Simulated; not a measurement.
# GeTm, PBE: a self-consistent calculation at fixed positions

Program: an electronic-structure code (development build), plane waves with its own PAW datasets. The cell is a crystal's, with a point defect. It was generated, and needn't be a real material.

## Input

Lengths are in Å, energies in eV and positions fractional. Keys for the starting density, mixing and convergence are left out.

```yaml
crystal:
  lattice:
    - [0.027779, 2.852095, 2.838285]
    - [2.845116, 0.078103, 2.787961]
    - [2.773658, 2.730313, 0.149561]
  atoms:
    - { symbol: Ge, position: [0.983895, 0.006103, 0.994164] }
    - { symbol: Tm, position: [0.498495, 0.50799, 0.518937] }
kpoints:
  mp_grid: { grid: [6, 6, 6], shift: [0.0, 0.5, 0.5] }
magnetization:
  spin_polarized: false
scf:
  occupations: { method: fermi_dirac }
  lower_state_search: "off"
hamiltonian:
  pseudopotentials: { kind: paw }
  xc: pbe
basis:
  ecutwfc: 420
```

## Result

- Free energy: -17206.8354 eV per cell, -8603.4177 eV per atom (its zero depends on the PAW datasets)
- Energy extrapolated to zero smearing: -17206.6745 eV per cell
- Valence electrons: 37
- k-points at the start of the run: 108
- Spin: not polarised

Electrons near each atom are the smooth valence density's integral over a sphere (radii in Å: Ge 1.40, Tm 1.40). The spheres may overlap, only waves up to 11 Å⁻¹ are summed, and the values aren't ionic charges.

| Atom | Electrons |
|---|---|
| Ge 1 | 13.12 |
| Tm 2 | 21.04 |

Long-wave Fourier components of the smooth valence density, as the integral over the cell of the density times exp(-iG·r), in electrons:

| h k l | d, Å | Re | Im |
|---|---|---|---|
| 1 1 1 | 3.287 | -6.20 | 3.67 |
| 1 0 0 | 3.243 | -6.37 | 0.88 |
| 0 1 0 | 3.162 | -6.21 | 0.43 |
| 0 0 1 | 3.055 | -5.98 | 2.26 |
| 0 1 1 | 2.794 | 24.1 | -2.54 |
| 1 0 1 | 2.746 | 23.9 | -0.34 |
| 1 1 0 | 2.732 | 23.9 | -0.02 |
| 2 1 1 | 2.012 | 18.6 | -0.30 |
| 1 2 1 | 1.990 | 18.5 | -1.96 |
| 1 -1 0 | 1.976 | 18.5 | 1.68 |
| 1 1 2 | 1.941 | 17.9 | -2.13 |
| 1 0 -1 | 1.918 | 18.0 | 1.88 |
| 0 1 -1 | 1.869 | 17.7 | 0.23 |
| 2 2 1 | 1.700 | -3.30 | 2.96 |

This state isn't known to be the ground state. Spin polarisation was switched off, and a magnetic state may lie much lower.
